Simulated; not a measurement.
# MgBi2Eu, PBE: a self-consistent calculation at fixed positions

Program: an electronic-structure code (development build), plane waves with its own PAW datasets. The system is an isolated atom, molecule or cluster in a periodic box.

## Input

Lengths are in Å, energies in eV and positions fractional. Keys for the starting density, mixing and convergence are left out.

```yaml
crystal:
  lattice:
    - [12.742554, 0.0, 0.0]
    - [0.0, 12.742554, 0.0]
    - [0.0, 0.0, 12.742554]
  atoms:
    - { symbol: Mg, position: [0.5, 0.5, 0.5] }
    - { symbol: Bi, position: [0.678230752, 0.602942821, 0.571717111] }
    - { symbol: Eu, position: [0.499982173, 0.705854764, 0.718055619], spin: 7 }
    - { symbol: Bi, position: [0.321697942, 0.602942821, 0.571717111] }
kpoints:
  mp_grid: { grid: [1, 1, 1], shift: [0.0, 0.0, 0.0] }
magnetization:
  spin_polarized: true
scf:
  occupations: { method: fermi_dirac }
hamiltonian:
  pseudopotentials: { kind: paw }
  xc: pbe
basis:
  ecutwfc: 420
```

## Result

- Free energy: -35479.7914 eV per cell, -8869.9479 eV per atom (its zero depends on the PAW datasets)
- Energy extrapolated to zero smearing: -35479.7050 eV per cell
- Valence electrons: 57
- k-points at the start of the run: 1
- Spin: collinear
- Total spin moment of the cell: about 8.6 μB

Electrons near each atom are the smooth valence density's integral over a sphere (radii in Å: Mg 1.40, Bi 1.40, Eu 1.40). The spheres may overlap, only waves up to 11 Å⁻¹ are summed, and the values aren't ionic charges. The spin moments are the program's own, from other spheres that don't overlap.

| Atom | Electrons | Spin moment, μB |
|---|---|---|
| Mg 1 | 8.82 | -0.01 |
| Bi 2 | 12.83 | 0.22 |
| Eu 3 | 14.79 | 7.00 |
| Bi 4 | 12.83 | 0.22 |

Long-wave Fourier components of the smooth valence density, as its integral over the cell times exp(-iG·r), in electrons:

| h k l | d, Å | Re | Im |
|---|---|---|---|
| 0 0 1 | 12.743 | -39.2 | 28.4 |
| 0 1 0 | 12.743 | -37.4 | 33.0 |
| 1 0 0 | 12.743 | -38.2 | 0.00 |
| 0 1 1 | 9.010 | 8.58 | -32.4 |
| 0 1 -1 | 9.010 | 52.1 | -4.29 |
| 1 0 1 | 9.010 | 23.5 | -20.4 |
| 1 0 -1 | 9.010 | 23.5 | 20.4 |
| 1 1 0 | 9.010 | 23.4 | -22.2 |
| 1 -1 0 | 9.010 | 23.4 | 22.2 |
| 1 1 1 | 7.357 | -1.42 | 17.7 |
| 1 1 -1 | 7.357 | -35.3 | 1.18 |
| 1 -1 1 | 7.357 | -35.3 | -1.19 |
| 1 -1 -1 | 7.357 | -1.42 | -17.7 |
| 0 0 2 | 6.371 | 11.6 | -26.1 |

This state isn't known to be the ground state.
